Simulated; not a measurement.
# O6EuTa2, PBE: a self-consistent calculation at fixed positions

Program: an electronic-structure code (development build), plane waves with its own PAW datasets. The cell is disordered. It was generated, and needn't be a real material.

## Input

Lengths are in Å, energies in eV and positions fractional. Keys for the starting density, mixing and convergence are left out.

```yaml
crystal:
  lattice:
    - [5.672692, 0.270207, 0.76602]
    - [-0.529252, 5.067803, 0.410607]
    - [-0.967612, -0.658585, 4.277213]
  atoms:
    - { symbol: O, position: [0.379319, 0.286598, 0.774445] }
    - { symbol: O, position: [0.011017, 0.421242, 0.724546] }
    - { symbol: O, position: [0.256795, 0.02712, 0.531032] }
    - { symbol: O, position: [0.266036, 0.022343, 0.968534] }
    - { symbol: Eu, position: [0.696098, 0.939942, 0.707096] }
    - { symbol: O, position: [0.735801, 0.454765, 0.863648] }
    - { symbol: O, position: [0.222163, 0.727426, 0.74289] }
    - { symbol: Ta, position: [0.035316, 0.676104, 0.226663] }
    - { symbol: Ta, position: [0.509778, 0.411821, 0.294984] }
kpoints:
  mp_grid: { grid: [3, 4, 4], shift: [0.5, 0.0, 0.0] }
magnetization:
  spin_polarized: false
scf:
  occupations: { method: fermi_dirac }
  lower_state_search: "off"
hamiltonian:
  pseudopotentials: { kind: paw }
  xc: pbe
basis:
  ecutwfc: 420
```

## Result

- Free energy: -32010.1314 eV per cell, -3556.6813 eV per atom (its zero depends on the PAW datasets)
- Energy extrapolated to zero smearing: -32009.6486 eV per cell
- Valence electrons: 79
- k-points at the start of the run: 26
- Spin: not polarised

Electrons near each atom are the smooth valence density's integral over a sphere (radii in Å: O 0.95, Eu 1.40, Ta 1.40). The spheres may overlap, only waves up to 11 Å⁻¹ are summed, and the values aren't ionic charges.

| Atom | Electrons |
|---|---|
| O 1 | 5.48 |
| O 2 | 5.39 |
| O 3 | 5.45 |
| O 4 | 5.41 |
| Eu 5 | 14.69 |
| O 6 | 5.50 |
| O 7 | 5.42 |
| Ta 8 | 10.73 |
| Ta 9 | 10.74 |

Long-wave Fourier components of the smooth valence density, as its integral over the cell times exp(-iG·r), in electrons:

| h k l | d, Å | Re | Im |
|---|---|---|---|
| 1 0 0 | 5.698 | -3.75 | -3.50 |
| 0 1 0 | 5.100 | -1.58 | 2.93 |
| 0 0 1 | 4.409 | -1.50 | 15.6 |
| 1 -1 0 | 3.898 | -3.04 | -14.3 |
| 1 1 0 | 3.710 | -5.11 | 9.63 |
| 1 0 -1 | 3.662 | 7.28 | 1.61 |
| 0 1 -1 | 3.424 | -6.28 | -11.7 |
| 1 0 1 | 3.335 | -2.29 | -2.02 |
| 0 1 1 | 3.253 | -1.24 | 10.4 |
| 1 1 -1 | 2.990 | -2.48 | 7.43 |
| 1 -1 -1 | 2.959 | 10.8 | -0.23 |
| 1 -1 1 | 2.883 | -13.7 | -11.0 |
| 2 0 0 | 2.849 | -7.78 | -6.59 |
| 1 1 1 | 2.708 | 3.98 | -13.3 |

This state isn't known to be the ground state.
